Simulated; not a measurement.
# Bi4Cl4S4, PBEsol: a self-consistent calculation at fixed positions

Program: an electronic-structure code (development build), plane waves with its own PAW datasets. The cell is a slab in vacuum. It was generated, and needn't be a real material.

## Input

Lengths are in Å, energies in eV and positions fractional. Keys for the starting density, mixing and convergence are left out.

```yaml
crystal:
  lattice:
    - [4.050062, 0.0, 0.0]
    - [-0.037791, 10.004678, 0.0]
    - [0.0, 0.0, 24.12309738]
  atoms:
    - { symbol: Bi, position: [0.264969, 0.860132, 0.49045597] }
    - { symbol: Bi, position: [0.758299, 0.142711, 0.39241121] }
    - { symbol: Bi, position: [0.234781, 0.628082, 0.64764061] }
    - { symbol: Bi, position: [0.8312, 0.338706, 0.55345561] }
    - { symbol: Cl, position: [0.211757, 0.214037, 0.59800217] }
    - { symbol: Cl, position: [0.700553, 0.810486, 0.59688623] }
    - { symbol: Cl, position: [0.218087, 0.288311, 0.43986249] }
    - { symbol: Cl, position: [0.723704, 0.717205, 0.43537978] }
    - { symbol: S, position: [0.277206, 0.957485, 0.36033104] }
    - { symbol: S, position: [0.727717, 0.024469, 0.51881747] }
    - { symbol: S, position: [0.219472, 0.555352, 0.52767017] }
    - { symbol: S, position: [0.727329, 0.471331, 0.3523594] }
kpoints:
  mp_grid: { grid: [5, 2, 1], shift: [0.5, 0.5, 0.0] }
magnetization:
  spin_polarized: false
scf:
  occupations: { method: fermi_dirac }
  lower_state_search: "off"
hamiltonian:
  pseudopotentials: { kind: paw }
  xc: pbesol
efield:
  axis: 3
  dipole_correction: true
basis:
  ecutwfc: 420
```

## Result

- Free energy: -56749.5727 eV per cell, -4729.1311 eV per atom (its zero depends on the PAW datasets)
- Energy extrapolated to zero smearing: -56749.4169 eV per cell
- Valence electrons: 112
- k-points at the start of the run: 5
- Spin: not polarised

Electrons near each atom are the smooth valence density's integral over a sphere (radii in Å: Bi 1.40, Cl 1.28, S 1.32). The spheres may overlap, only waves up to 11 Å⁻¹ are summed, and the values aren't ionic charges.

| Atom | Electrons |
|---|---|
| Bi 1 | 12.58 |
| Bi 2 | 12.56 |
| Bi 3 | 12.56 |
| Bi 4 | 12.73 |
| Cl 5 | 6.31 |
| Cl 6 | 6.10 |
| Cl 7 | 6.17 |
| Cl 8 | 6.12 |
| S 9 | 5.01 |
| S 10 | 5.19 |
| S 11 | 5.02 |
| S 12 | 4.74 |

Long-wave Fourier components of the smooth valence density, as the integral over the cell of the density times exp(-iG·r), in electrons:

| h k l | d, Å | Re | Im |
|---|---|---|---|
| 0 0 1 | 24.123 | -92.4 | 1.58 |
| 0 0 2 | 12.062 | 46.7 | -2.28 |
| 0 1 0 | 10.005 | 1.68 | -0.53 |
| 0 1 1 | 9.241 | -13.3 | -10.8 |
| 0 1 -1 | 9.241 | 5.77 | 14.2 |
| 0 0 3 | 8.041 | -3.35 | 2.28 |
| 0 1 2 | 7.700 | 17.9 | 14.3 |
| 0 1 -2 | 7.700 | -2.91 | -20.1 |
| 0 1 3 | 6.268 | -9.11 | -12.2 |
| 0 1 -3 | 6.268 | -6.84 | 12.7 |
| 0 0 4 | 6.031 | -16.5 | -2.68 |
| 0 1 4 | 5.165 | -7.81 | 10.7 |
| 0 1 -4 | 5.165 | 15.5 | 3.82 |
| 0 2 0 | 5.002 | -12.9 | 0.20 |

This state isn't known to be the ground state.
